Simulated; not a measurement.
# F4Hf2Rb2, PBE: a self-consistent calculation at fixed positions

Program: an electronic-structure code (development build), plane waves with its own PAW datasets. The cell is a known structure type with other elements put in, at an estimated volume. It was generated, and needn't be a real material.

## Input

Lengths are in Å, energies in eV and positions fractional. Keys for the starting density, mixing and convergence are left out.

```yaml
crystal:
  lattice:
    - [3.314807, 0.0, 0.0]
    - [-1.657404, 2.870709, 0.0]
    - [0.0, 0.0, 13.03695]
  atoms:
    - { symbol: F, position: [0.3333, 0.6667, 0.0837] }
    - { symbol: F, position: [0.6666, 0.3333, 0.5837] }
    - { symbol: F, position: [0.3333, 0.6667, 0.4163] }
    - { symbol: F, position: [0.6667, 0.3334, 0.9163] }
    - { symbol: Hf, position: [0.0, 0.0, 0.0] }
    - { symbol: Hf, position: [0.0, 0.0, 0.5] }
    - { symbol: Rb, position: [0.6667, 0.3333, 0.25] }
    - { symbol: Rb, position: [0.3334, 0.6667, 0.75] }
kpoints:
  mp_grid: { grid: [6, 6, 2], shift: [0.0, 0.0, 0.0] }
magnetization:
  spin_polarized: false
scf:
  occupations: { method: fermi_dirac }
  lower_state_search: "off"
hamiltonian:
  pseudopotentials: { kind: paw }
  xc: pbe
basis:
  ecutwfc: 420
```

## Result

- Free energy: -41209.4365 eV per cell, -5151.1796 eV per atom (its zero depends on the PAW datasets)
- Energy extrapolated to zero smearing: -41209.3205 eV per cell
- Valence electrons: 98
- k-points at the start of the run: 40
- Spin: not polarised

Electrons near each atom are the smooth valence density's integral over a sphere (radii in Å: F 0.96, Hf 1.40, Rb 1.40). The spheres may overlap, only waves up to 11 Å⁻¹ are summed, and the values aren't ionic charges.

| Atom | Electrons |
|---|---|
| F 1 | 6.78 |
| F 2 | 6.77 |
| F 3 | 6.77 |
| F 4 | 6.78 |
| Hf 5 | 24.28 |
| Hf 6 | 24.28 |
| Rb 7 | 7.59 |
| Rb 8 | 7.59 |

Long-wave Fourier components of the smooth valence density, as its integral over the cell times exp(-iG·r), in electrons:

| h k l | d, Å | Re | Im |
|---|---|---|---|
| 0 0 2 | 6.519 | 45.4 | 0.00 |
| 0 0 4 | 3.259 | 34.0 | 0.00 |
| 0 1 0 | 2.871 | 19.6 | 0.00 |
| 1 -1 0 | 2.871 | 19.6 | 0.00 |
| 1 0 0 | 2.871 | 19.6 | 0.00 |
| 0 1 1 | 2.804 | 2.50 | 0.00 |
| 0 1 -1 | 2.804 | -2.50 | 0.00 |
| 1 -1 1 | 2.804 | 2.50 | 0.00 |
| 1 -1 -1 | 2.804 | -2.50 | 0.00 |
| 1 0 1 | 2.804 | -2.50 | 0.00 |
| 1 0 -1 | 2.804 | 2.51 | 0.00 |
| 0 1 2 | 2.627 | 30.2 | 0.00 |
| 0 1 -2 | 2.627 | 30.2 | 0.00 |
| 1 -1 2 | 2.627 | 30.2 | 0.00 |

This state isn't known to be the ground state.
